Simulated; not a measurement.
# Mn2S6P2, r2SCAN: a self-consistent calculation at fixed positions

Program: an electronic-structure code (development build), plane waves with its own PAW datasets. The cell is a known structure type with other elements put in, at an estimated volume. It was generated, and needn't be a real material.

## Input

Lengths are in Å, energies in eV and positions fractional. Keys for the starting density, mixing and convergence are left out.

```yaml
crystal:
  lattice:
    - [6.017725, 0.0, 0.0]
    - [3.008863, -5.216038, 0.0]
    - [2.012011, 0.0, -6.515847]
  atoms:
    - { symbol: Mn, position: [0.333, 0.334, 0.0] }
    - { symbol: Mn, position: [0.667, 0.666, 0.0] }
    - { symbol: S, position: [0.751, 0.0, 0.753] }
    - { symbol: S, position: [0.249, 0.0, 0.247] }
    - { symbol: P, position: [0.057, 0.0, 0.829] }
    - { symbol: P, position: [0.943, 0.0, 0.171] }
    - { symbol: S, position: [0.414, 0.668, 0.752] }
    - { symbol: S, position: [0.918, 0.668, 0.248] }
    - { symbol: S, position: [0.586, 0.332, 0.248] }
    - { symbol: S, position: [0.082, 0.332, 0.752] }
kpoints:
  mp_grid: { grid: [4, 4, 3], shift: [0.0, 0.0, 0.0] }
magnetization:
  spin_polarized: false
scf:
  occupations: { method: fermi_dirac }
  lower_state_search: "off"
hamiltonian:
  pseudopotentials: { kind: paw }
  xc: r2scan
basis:
  ecutwfc: 500
```

## Result

- Free energy: -14762.3296 eV per cell, -1476.2330 eV per atom (its zero depends on the PAW datasets)
- Energy extrapolated to zero smearing: -14762.1474 eV per cell
- Valence electrons: 76
- k-points at the start of the run: 17
- Spin: not polarised

Electrons near each atom are the smooth valence density's integral over a sphere (radii in Å: Mn 1.40, S 1.32, P 1.39). The spheres may overlap, only waves up to 11 Å⁻¹ are summed, and the values aren't ionic charges.

| Atom | Electrons |
|---|---|
| Mn 1 | 14.12 |
| Mn 2 | 14.12 |
| S 3 | 5.42 |
| S 4 | 5.42 |
| P 5 | 5.38 |
| P 6 | 5.38 |
| S 7 | 5.41 |
| S 8 | 5.41 |
| S 9 | 5.41 |
| S 10 | 5.41 |

Long-wave Fourier components of the smooth valence density, as its integral over the cell times exp(-iG·r), in electrons:

| h k l | d, Å | Re | Im |
|---|---|---|---|
| 0 0 1 | 6.516 | 31.4 | 0.00 |
| 0 1 0 | 5.216 | -6.22 | 0.00 |
| 1 0 0 | 5.036 | -6.50 | 0.00 |
| 1 1 0 | 5.036 | -6.50 | 0.00 |
| 1 1 1 | 4.601 | -7.80 | 0.00 |
| 1 0 1 | 4.601 | -7.80 | 0.00 |
| 0 1 1 | 4.072 | -9.43 | 0.00 |
| 0 1 -1 | 4.072 | -9.43 | 0.00 |
| 1 0 -1 | 3.564 | -10.6 | 0.00 |
| 1 1 -1 | 3.564 | -10.6 | 0.00 |
| 0 0 2 | 3.258 | 2.32 | 0.00 |
| 1 0 2 | 3.129 | -11.5 | 0.00 |
| 1 1 2 | 3.129 | -11.5 | 0.00 |
| 1 2 0 | 2.975 | 23.6 | 0.00 |

This state isn't known to be the ground state.
